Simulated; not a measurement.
# Hg3Sr3O6, PBEsol: a self-consistent calculation at fixed positions

Program: an electronic-structure code (development build), plane waves with its own PAW datasets. The cell is a known structure type with other elements put in, at an estimated volume, with no exact symmetry. It was generated, and needn't be a real material.

## Input

Lengths are in Å, energies in eV and positions fractional. Keys for the starting density, mixing and convergence are left out.

```yaml
crystal:
  lattice:
    - [3.8096887, 0.00311725, -0.02320994]
    - [-1.90214446, 3.34496632, 0.01074392]
    - [-0.11498741, -0.00492678, 19.07501712]
  atoms:
    - { symbol: Hg, position: [0.396769, 0.993823, 0.681311] }
    - { symbol: Hg, position: [0.007738, 0.448794, 0.319313] }
    - { symbol: Hg, position: [0.522353, 0.611827, 0.002744] }
    - { symbol: Sr, position: [0.362434, 0.007911, 0.161491] }
    - { symbol: Sr, position: [0.070411, 0.388804, 0.843058] }
    - { symbol: Sr, position: [0.65446, 0.667357, 0.506652] }
    - { symbol: O, position: [0.679435, 0.621626, 0.095295] }
    - { symbol: O, position: [0.39718, 0.036889, 0.773752] }
    - { symbol: O, position: [0.032744, 0.399823, 0.437007] }
    - { symbol: O, position: [0.634588, 0.687295, 0.894936] }
    - { symbol: O, position: [0.978925, 0.411572, 0.231508] }
    - { symbol: O, position: [0.385131, 0.966016, 0.579821] }
kpoints:
  mp_grid: { grid: [5, 5, 1], shift: [0.5, 0.5, 0.5] }
magnetization:
  spin_polarized: false
scf:
  occupations: { method: fermi_dirac }
  lower_state_search: "off"
hamiltonian:
  pseudopotentials: { kind: paw }
  xc: pbesol
basis:
  ecutwfc: 420
```

## Result

- Free energy: -54846.9624 eV per cell, -4570.5802 eV per atom (its zero depends on the PAW datasets)
- Energy extrapolated to zero smearing: -54846.9482 eV per cell
- Valence electrons: 126
- k-points at the start of the run: 13
- Spin: not polarised

Electrons near each atom are the smooth valence density's integral over a sphere (radii in Å: Hg 1.40, Sr 1.40, O 0.95). The spheres may overlap, only waves up to 11 Å⁻¹ are summed, and the values aren't ionic charges.

| Atom | Electrons |
|---|---|
| Hg 1 | 19.25 |
| Hg 2 | 19.27 |
| Hg 3 | 18.92 |
| Sr 4 | 8.11 |
| Sr 5 | 8.25 |
| Sr 6 | 8.09 |
| O 7 | 5.70 |
| O 8 | 5.78 |
| O 9 | 5.50 |
| O 10 | 5.61 |
| O 11 | 5.93 |
| O 12 | 5.64 |

Long-wave Fourier components of the smooth valence density, as the integral over the cell of the density times exp(-iG·r), in electrons:

| h k l | d, Å | Re | Im |
|---|---|---|---|
| 0 0 1 | 19.074 | 4.34 | 0.85 |
| 0 0 2 | 9.537 | -4.50 | -1.20 |
| 0 0 3 | 6.358 | 17.2 | 0.80 |
| 0 0 4 | 4.769 | 6.76 | -2.89 |
| 0 0 5 | 3.815 | -9.54 | -3.81 |
| 0 1 0 | 3.346 | -15.0 | 8.23 |
| 1 0 0 | 3.313 | -15.4 | -7.25 |
| 1 -1 0 | 3.308 | -18.2 | 4.70 |
| 0 1 -1 | 3.296 | -6.39 | -18.0 |
| 0 1 1 | 3.296 | -17.5 | 40.3 |
| 1 0 -1 | 3.270 | -25.8 | 35.1 |
| 1 -1 -1 | 3.265 | 15.8 | 3.56 |
| 1 0 1 | 3.258 | -6.03 | -19.9 |
| 1 -1 1 | 3.254 | 35.9 | 9.52 |

This state isn't known to be the ground state.
